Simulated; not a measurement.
# Al3EuAg2, r2SCAN: a self-consistent calculation at fixed positions

Program: an electronic-structure code (development build), plane waves with its own PAW datasets. The cell is a known structure type with other elements put in, then strained and with its atoms displaced. It was generated, and needn't be a real material.

## Input

Lengths are in Å, energies in eV and positions fractional. Keys for the starting density, mixing and convergence are left out.

```yaml
crystal:
  lattice:
    - [5.466413, -0.044382, 0.279235]
    - [-2.771642, 5.209878, -0.048167]
    - [0.215768, 0.081596, 4.19334]
  atoms:
    - { symbol: Al, position: [0.426087, 0.961003, 0.563618] }
    - { symbol: Al, position: [0.498023, 0.521432, 0.485394] }
    - { symbol: Al, position: [0.022888, 0.508082, 0.500401] }
    - { symbol: Eu, position: [0.035994, 0.005486, 0.981635] }
    - { symbol: Ag, position: [0.310399, 0.619151, 0.971278] }
    - { symbol: Ag, position: [0.711509, 0.383712, 0.030025] }
kpoints:
  mp_grid: { grid: [4, 4, 4], shift: [0.5, 0.0, 0.5] }
magnetization:
  spin_polarized: false
scf:
  occupations: { method: fermi_dirac }
  lower_state_search: standard
hamiltonian:
  pseudopotentials: { kind: paw }
  xc: r2scan
basis:
  ecutwfc: 500
```

## Result

- Free energy: -25602.2700 eV per cell, -4267.0450 eV per atom (its zero depends on the PAW datasets)
- Energy extrapolated to zero smearing: -25602.1907 eV per cell
- Valence electrons: 64
- k-points at the start of the run: 32
- Spin: not polarised

Electrons near each atom are the smooth valence density's integral over a sphere (radii in Å: Al 1.40, Eu 1.40, Ag 1.40). The spheres may overlap, only waves up to 11 Å⁻¹ are summed, and the values aren't ionic charges.

| Atom | Electrons |
|---|---|
| Al 1 | 2.15 |
| Al 2 | 2.31 |
| Al 3 | 2.36 |
| Eu 4 | 14.72 |
| Ag 5 | 18.49 |
| Ag 6 | 18.28 |

Long-wave Fourier components of the smooth valence density, as its integral over the cell times exp(-iG·r), in electrons:

| h k l | d, Å | Re | Im |
|---|---|---|---|
| 0 1 0 | 5.184 | -12.5 | 0.53 |
| 1 -1 0 | 4.857 | -2.02 | -1.73 |
| 1 0 0 | 4.784 | 1.55 | -3.32 |
| 0 0 1 | 4.175 | 38.2 | 1.71 |
| 1 0 1 | 3.328 | 7.78 | -0.60 |
| 0 1 1 | 3.314 | -11.8 | 1.20 |
| 1 -1 1 | 3.288 | -4.40 | -0.20 |
| 0 1 -1 | 3.192 | -5.12 | -2.08 |
| 1 -1 -1 | 3.057 | 3.48 | -2.36 |
| 1 0 -1 | 2.990 | -2.77 | -1.91 |
| 1 -2 0 | 2.942 | 31.7 | -2.81 |
| 1 1 0 | 2.894 | 29.8 | -4.33 |
| 2 -1 0 | 2.722 | 30.6 | -6.34 |
| 0 2 0 | 2.592 | 10.8 | -0.56 |

This state isn't known to be the ground state.
